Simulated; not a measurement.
# O6Cd2Sn2, r2SCAN: a self-consistent calculation at fixed positions

Program: an electronic-structure code (development build), plane waves with its own PAW datasets. The cell is a known structure type with other elements put in, then strained and with its atoms displaced. It was generated, and needn't be a real material.

## Input

Lengths are in Å, energies in eV and positions fractional. Keys for the starting density, mixing and convergence are left out.

```yaml
crystal:
  lattice:
    - [2.74147, 4.681207, 0.045053]
    - [-2.658943, 4.63356, 0.055809]
    - [-0.038008, -3.048073, 5.206839]
  atoms:
    - { symbol: O, position: [0.607348, 0.919563, 0.702982] }
    - { symbol: O, position: [0.245536, 0.612639, 0.786197] }
    - { symbol: O, position: [0.974308, 0.217071, 0.7335] }
    - { symbol: O, position: [0.462123, 0.045711, 0.308544] }
    - { symbol: O, position: [0.791625, 0.436546, 0.275281] }
    - { symbol: O, position: [0.020949, 0.806656, 0.241519] }
    - { symbol: Cd, position: [0.41645, 0.338005, 0.113363] }
    - { symbol: Cd, position: [0.611746, 0.608758, 0.861433] }
    - { symbol: Sn, position: [0.152171, 0.182843, 0.519787] }
    - { symbol: Sn, position: [0.806542, 0.859127, 0.481842] }
kpoints:
  mp_grid: { grid: [4, 4, 4], shift: [0.0, 0.0, 0.0] }
magnetization:
  spin_polarized: false
scf:
  occupations: { method: tetrahedron }
  lower_state_search: "off"
hamiltonian:
  pseudopotentials: { kind: paw }
  xc: r2scan
basis:
  ecutwfc: 500
```

## Result

- Free energy: -32021.0967 eV per cell, -3202.1097 eV per atom (its zero depends on the PAW datasets)
- Valence electrons: 104
- k-points at the start of the run: 36
- Spin: not polarised

Electrons near each atom are the smooth valence density's integral over a sphere (radii in Å: O 0.95, Cd 1.40, Sn 1.40). The spheres may overlap, only waves up to 11 Å⁻¹ are summed, and the values aren't ionic charges.

| Atom | Electrons |
|---|---|
| O 1 | 5.78 |
| O 2 | 5.72 |
| O 3 | 5.83 |
| O 4 | 5.94 |
| O 5 | 5.75 |
| O 6 | 5.65 |
| Cd 7 | 18.67 |
| Cd 8 | 19.13 |
| Sn 9 | 12.71 |
| Sn 10 | 13.43 |

Long-wave Fourier components of the smooth valence density, as the integral over the cell of the density times exp(-iG·r), in electrons:

| h k l | d, Å | Re | Im |
|---|---|---|---|
| 0 0 1 | 5.239 | -1.53 | 2.05 |
| 1 0 0 | 4.519 | -14.2 | 5.69 |
| 0 1 0 | 4.464 | -6.53 | -2.66 |
| 1 1 -1 | 4.438 | -7.92 | 0.32 |
| 1 1 0 | 4.045 | -8.64 | 0.10 |
| 1 0 -1 | 4.026 | -17.8 | -2.82 |
| 0 1 -1 | 3.968 | -13.9 | 3.57 |
| 1 0 1 | 3.028 | -26.3 | -3.11 |
| 0 1 1 | 3.019 | -34.9 | -4.38 |
| 1 1 -2 | 2.971 | -30.5 | 2.22 |
| 2 1 -1 | 2.712 | 23.5 | 2.87 |
| 1 -1 0 | 2.700 | 28.2 | -0.66 |
| 1 2 -1 | 2.671 | 28.7 | 4.49 |
| 1 1 1 | 2.632 | 30.7 | 6.13 |

This state isn't known to be the ground state.
